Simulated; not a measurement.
# LaO3AlSnNbRh, PBE: a self-consistent calculation at fixed positions

Program: an electronic-structure code (development build), plane waves with its own PAW datasets. The cell is a stack of two films. It was generated, and needn't be a real material.

## Input

Lengths are in Å, energies in eV and positions fractional. Keys for the starting density, mixing and convergence are left out.

```yaml
crystal:
  lattice:
    - [4.237305, 0.046381, 0.015222]
    - [0.046381, 4.151187, 0.008292]
    - [0.028625, 0.015594, 7.939163]
  atoms:
    - { symbol: La, position: [0.592074, 0.278467, 0.315346] }
    - { symbol: O, position: [0.601786, 0.747083, 0.105169] }
    - { symbol: O, position: [0.129638, 0.262957, 0.123979] }
    - { symbol: O, position: [0.143088, 0.735581, 0.334234] }
    - { symbol: Al, position: [0.106165, 0.768067, 0.11598] }
    - { symbol: Sn, position: [0.317157, 0.83346, 0.58968] }
    - { symbol: Nb, position: [0.859089, 0.816439, 0.806141] }
    - { symbol: Rh, position: [0.310377, 0.253539, 0.821025] }
kpoints:
  mp_grid: { grid: [4, 4, 3], shift: [0.0, 0.0, 0.5] }
magnetization:
  spin_polarized: false
scf:
  occupations: { method: fermi_dirac }
  lower_state_search: "off"
hamiltonian:
  pseudopotentials: { kind: paw }
  xc: pbe
basis:
  ecutwfc: 420
```

## Result

- Free energy: -25471.3260 eV per cell, -3183.9158 eV per atom (its zero depends on the PAW datasets)
- Energy extrapolated to zero smearing: -25471.2357 eV per cell
- Valence electrons: 76
- k-points at the start of the run: 26
- Spin: not polarised

Electrons near each atom are the smooth valence density's integral over a sphere (radii in Å: La 1.40, O 0.95, Al 1.40, Sn 1.40, Nb 1.40, Rh 1.40). The spheres may overlap, only waves up to 11 Å⁻¹ are summed, and the values aren't ionic charges.

| Atom | Electrons |
|---|---|
| La 1 | 8.14 |
| O 2 | 5.60 |
| O 3 | 5.63 |
| O 4 | 5.72 |
| Al 5 | 3.02 |
| Sn 6 | 12.55 |
| Nb 7 | 11.21 |
| Rh 8 | 16.11 |

Long-wave Fourier components of the smooth valence density, as its integral over the cell times exp(-iG·r), in electrons:

| h k l | d, Å | Re | Im |
|---|---|---|---|
| 0 0 1 | 7.939 | 3.94 | 9.44 |
| 1 0 0 | 4.236 | -5.02 | -17.0 |
| 0 1 0 | 4.150 | 6.55 | 4.25 |
| 0 0 2 | 3.970 | -15.7 | 4.02 |
| 1 0 1 | 3.749 | 10.7 | 4.45 |
| 1 0 -1 | 3.727 | -4.18 | 4.90 |
| 0 1 1 | 3.684 | -3.29 | -2.04 |
| 0 1 -1 | 3.672 | -2.04 | -16.1 |
| 1 1 0 | 2.998 | -7.93 | 3.51 |
| 1 -1 0 | 2.933 | 8.35 | -5.86 |
| 1 0 2 | 2.907 | -3.70 | 3.03 |
| 1 0 -2 | 2.886 | -0.61 | -2.62 |
| 0 1 2 | 2.874 | 9.80 | 4.01 |
| 0 1 -2 | 2.863 | -8.87 | 8.80 |

This state isn't known to be the ground state.
